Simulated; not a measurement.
# Ni4Lu10, r2SCAN: a self-consistent calculation at fixed positions

Program: an electronic-structure code (development build), plane waves with its own PAW datasets. The cell is a known structure type with other elements put in, at an estimated volume. It was generated, and needn't be a real material.

## Input

Lengths are in Å, energies in eV and positions fractional. Keys for the starting density, mixing and convergence are left out.

```yaml
crystal:
  lattice:
    - [0.0, 6.120869, 0.0]
    - [7.341339, -3.060435, 0.0]
    - [0.833107, 0.0, -6.844358]
  atoms:
    - { symbol: Ni, position: [0.3902, 0.2184, 0.928] }
    - { symbol: Ni, position: [0.1718, 0.7816, 0.572] }
    - { symbol: Ni, position: [0.6098, 0.7816, 0.072] }
    - { symbol: Ni, position: [0.8282, 0.2184, 0.428] }
    - { symbol: Lu, position: [0.7895, 0.445, 0.682] }
    - { symbol: Lu, position: [0.3445, 0.555, 0.818] }
    - { symbol: Lu, position: [0.2105, 0.555, 0.318] }
    - { symbol: Lu, position: [0.6555, 0.445, 0.182] }
    - { symbol: Lu, position: [0.575, 0.0, 0.75] }
    - { symbol: Lu, position: [0.425, 0.0, 0.25] }
    - { symbol: Lu, position: [0.2126, 0.1812, 0.579] }
    - { symbol: Lu, position: [0.0314, 0.8188, 0.921] }
    - { symbol: Lu, position: [0.7874, 0.8188, 0.421] }
    - { symbol: Lu, position: [0.9686, 0.1812, 0.079] }
kpoints:
  mp_grid: { grid: [3, 3, 3], shift: [0.0, 0.5, 0.5] }
magnetization:
  spin_polarized: false
scf:
  occupations: { method: cold, width: 0.0138 }
  lower_state_search: "off"
hamiltonian:
  pseudopotentials: { kind: paw }
  xc: r2scan
basis:
  ecutwfc: 500
```

## Result

- Free energy: -170821.7022 eV per cell, -12201.5502 eV per atom (its zero depends on the PAW datasets)
- Energy extrapolated to zero smearing: -170821.7021 eV per cell
- Valence electrons: 322
- k-points at the start of the run: 10
- Spin: not polarised

Electrons near each atom are the smooth valence density's integral over a sphere (radii in Å: Ni 1.38, Lu 1.40). The spheres may overlap, only waves up to 11 Å⁻¹ are summed, and the values aren't ionic charges.

| Atom | Electrons |
|---|---|
| Ni 1 | 17.85 |
| Ni 2 | 17.85 |
| Ni 3 | 17.85 |
| Ni 4 | 17.85 |
| Lu 5 | 22.91 |
| Lu 6 | 22.91 |
| Lu 7 | 22.91 |
| Lu 8 | 22.91 |
| Lu 9 | 23.01 |
| Lu 10 | 23.01 |
| Lu 11 | 22.95 |
| Lu 12 | 22.95 |
| Lu 13 | 22.95 |
| Lu 14 | 22.95 |

Long-wave Fourier components of the smooth valence density, as its integral over the cell times exp(-iG·r), in electrons:

| h k l | d, Å | Re | Im |
|---|---|---|---|
| 0 1 0 | 7.288 | 11.5 | 0.00 |
| 1 0 0 | 5.643 | -9.59 | 0.00 |
| 1 -1 0 | 5.643 | -9.59 | 0.00 |
| 1 0 1 | 4.458 | -2.01 | 0.00 |
| 1 -1 -1 | 4.458 | 2.01 | 0.00 |
| 1 0 -1 | 4.258 | -41.5 | 0.00 |
| 1 -1 1 | 4.258 | 41.5 | 0.00 |
| 1 1 0 | 3.805 | -1.64 | 0.00 |
| 1 -2 0 | 3.805 | -1.64 | 0.00 |
| 0 2 0 | 3.644 | -7.52 | 0.00 |
| 1 1 1 | 3.468 | -8.04 | 0.00 |
| 1 -2 -1 | 3.468 | 8.04 | 0.00 |
| 0 0 2 | 3.422 | -9.11 | 0.00 |
| 0 1 2 | 3.252 | 2.48 | 0.00 |

This state isn't known to be the ground state.
